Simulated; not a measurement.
# Br6SbCs2, r2SCAN: a self-consistent calculation at fixed positions

Program: an electronic-structure code (development build), plane waves with its own PAW datasets. The cell is a known structure type with other elements put in, then strained and with its atoms displaced. It was generated, and needn't be a real material.

## Input

Lengths are in Å, energies in eV and positions fractional. Keys for the starting density, mixing and convergence are left out.

```yaml
crystal:
  lattice:
    - [-0.184297, 5.520914, 5.474835]
    - [5.257585, 0.049261, 5.241278]
    - [5.325496, 5.355268, -0.018651]
  atoms:
    - { symbol: Br, position: [0.802056, 0.270143, 0.246335] }
    - { symbol: Br, position: [0.233592, 0.751693, 0.247645] }
    - { symbol: Br, position: [0.22086, 0.722605, 0.765483] }
    - { symbol: Br, position: [0.755783, 0.253295, 0.792855] }
    - { symbol: Br, position: [0.268682, 0.274659, 0.746725] }
    - { symbol: Br, position: [0.729092, 0.794174, 0.221772] }
    - { symbol: Sb, position: [0.98651, 0.991313, 0.983406] }
    - { symbol: Cs, position: [0.263899, 0.222983, 0.25937] }
    - { symbol: Cs, position: [0.733926, 0.755613, 0.743956] }
kpoints:
  mp_grid: { grid: [3, 3, 3], shift: [0.5, 0.5, 0.0] }
magnetization:
  spin_polarized: false
scf:
  occupations: { method: fermi_dirac }
  lower_state_search: "off"
hamiltonian:
  pseudopotentials: { kind: paw }
  xc: r2scan
basis:
  ecutwfc: 500
```

## Result

- Free energy: -34638.5195 eV per cell, -3848.7244 eV per atom (its zero depends on the PAW datasets)
- Energy extrapolated to zero smearing: -34638.4777 eV per cell
- Valence electrons: 75
- k-points at the start of the run: 14
- Spin: not polarised

Electrons near each atom are the smooth valence density's integral over a sphere (radii in Å: Br 1.40, Sb 1.40, Cs 1.40). The spheres may overlap, only waves up to 11 Å⁻¹ are summed, and the values aren't ionic charges.

| Atom | Electrons |
|---|---|
| Br 1 | 6.06 |
| Br 2 | 6.07 |
| Br 3 | 6.08 |
| Br 4 | 6.25 |
| Br 5 | 6.04 |
| Br 6 | 6.16 |
| Sb 7 | 13.08 |
| Cs 8 | 6.69 |
| Cs 9 | 6.68 |

Long-wave Fourier components of the smooth valence density, as the integral over the cell of the density times exp(-iG·r), in electrons:

| h k l | d, Å | Re | Im |
|---|---|---|---|
| 1 0 0 | 6.446 | 13.9 | 0.73 |
| 0 0 1 | 6.189 | 15.2 | 1.04 |
| 1 1 1 | 6.159 | 9.78 | 2.93 |
| 0 1 0 | 6.084 | 12.9 | 0.43 |
| 1 0 1 | 5.409 | 10.4 | 3.22 |
| 0 1 1 | 5.378 | 10.2 | -1.32 |
| 1 1 0 | 5.360 | 9.87 | 2.70 |
| 1 0 -1 | 3.888 | 11.3 | 2.30 |
| 2 1 1 | 3.884 | 9.50 | 4.30 |
| 1 -1 0 | 3.853 | 10.5 | 1.89 |
| 1 1 2 | 3.776 | 11.0 | 6.61 |
| 0 1 -1 | 3.735 | 11.0 | 2.17 |
| 1 2 1 | 3.712 | 11.1 | 6.22 |
| 2 0 1 | 3.326 | 9.59 | 1.92 |

This state isn't known to be the ground state.
